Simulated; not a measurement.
# CsTeAg5Se2, PBE: a self-consistent calculation at fixed positions

Program: an electronic-structure code (development build), plane waves with its own PAW datasets. The cell is a known structure type with other elements put in, then strained and with its atoms displaced. It was generated, and needn't be a real material.

## Input

Lengths are in Å, energies in eV and positions fractional. Keys for the starting density, mixing and convergence are left out.

```yaml
crystal:
  lattice:
    - [4.296285, -0.042508, 0.045245]
    - [-0.042508, 4.308414, -0.007309]
    - [0.117919, -0.01905, 11.417411]
  atoms:
    - { symbol: Cs, position: [0.515612, 0.531931, 0.510559] }
    - { symbol: Te, position: [0.485894, 0.535651, 0.009341] }
    - { symbol: Ag, position: [0.056209, 0.995484, 0.001123] }
    - { symbol: Ag, position: [0.025692, 0.536055, 0.181832] }
    - { symbol: Ag, position: [0.510893, 0.003987, 0.179925] }
    - { symbol: Ag, position: [0.00571, 0.499048, 0.797728] }
    - { symbol: Ag, position: [0.481178, 0.028672, 0.791962] }
    - { symbol: Se, position: [0.011981, 0.053062, 0.324152] }
    - { symbol: Se, position: [0.011774, 0.924998, 0.694965] }
kpoints:
  mp_grid: { grid: [4, 4, 2], shift: [0.0, 0.0, 0.5] }
magnetization:
  spin_polarized: false
scf:
  occupations: { method: fermi_dirac }
  lower_state_search: "off"
hamiltonian:
  pseudopotentials: { kind: paw }
  xc: pbe
basis:
  ecutwfc: 420
```

## Result

- Free energy: -61542.7844 eV per cell, -6838.0872 eV per atom (its zero depends on the PAW datasets)
- Energy extrapolated to zero smearing: -61542.7663 eV per cell
- Valence electrons: 152
- k-points at the start of the run: 16
- Spin: not polarised

Electrons near each atom are the smooth valence density's integral over a sphere (radii in Å: Cs 1.40, Te 1.40, Ag 1.40, Se 1.40). The spheres may overlap, only waves up to 11 Å⁻¹ are summed, and the values aren't ionic charges.

| Atom | Electrons |
|---|---|
| Cs 1 | 6.70 |
| Te 2 | 14.15 |
| Ag 3 | 18.04 |
| Ag 4 | 18.09 |
| Ag 5 | 18.08 |
| Ag 6 | 18.30 |
| Ag 7 | 18.19 |
| Se 8 | 15.03 |
| Se 9 | 15.51 |

Long-wave Fourier components of the smooth valence density, as its integral over the cell times exp(-iG·r), in electrons:

| h k l | d, Å | Re | Im |
|---|---|---|---|
| 0 0 1 | 11.415 | 38.9 | 2.16 |
| 0 0 2 | 5.708 | -33.0 | -7.97 |
| 0 1 0 | 4.308 | 22.9 | 6.02 |
| 1 0 0 | 4.295 | 23.5 | -11.6 |
| 1 0 1 | 4.048 | -1.73 | -6.28 |
| 0 1 -1 | 4.034 | 2.40 | 2.71 |
| 0 1 1 | 4.026 | -5.05 | 2.29 |
| 1 0 -1 | 3.993 | -3.46 | -7.90 |
| 0 0 3 | 3.805 | -5.44 | -17.2 |
| 1 0 2 | 3.467 | -16.9 | 3.24 |
| 0 1 -2 | 3.443 | -25.4 | -0.28 |
| 0 1 2 | 3.433 | -4.81 | 4.31 |
| 1 0 -2 | 3.398 | -16.9 | -6.06 |
| 1 -1 0 | 3.072 | -6.43 | -8.01 |

This state isn't known to be the ground state.
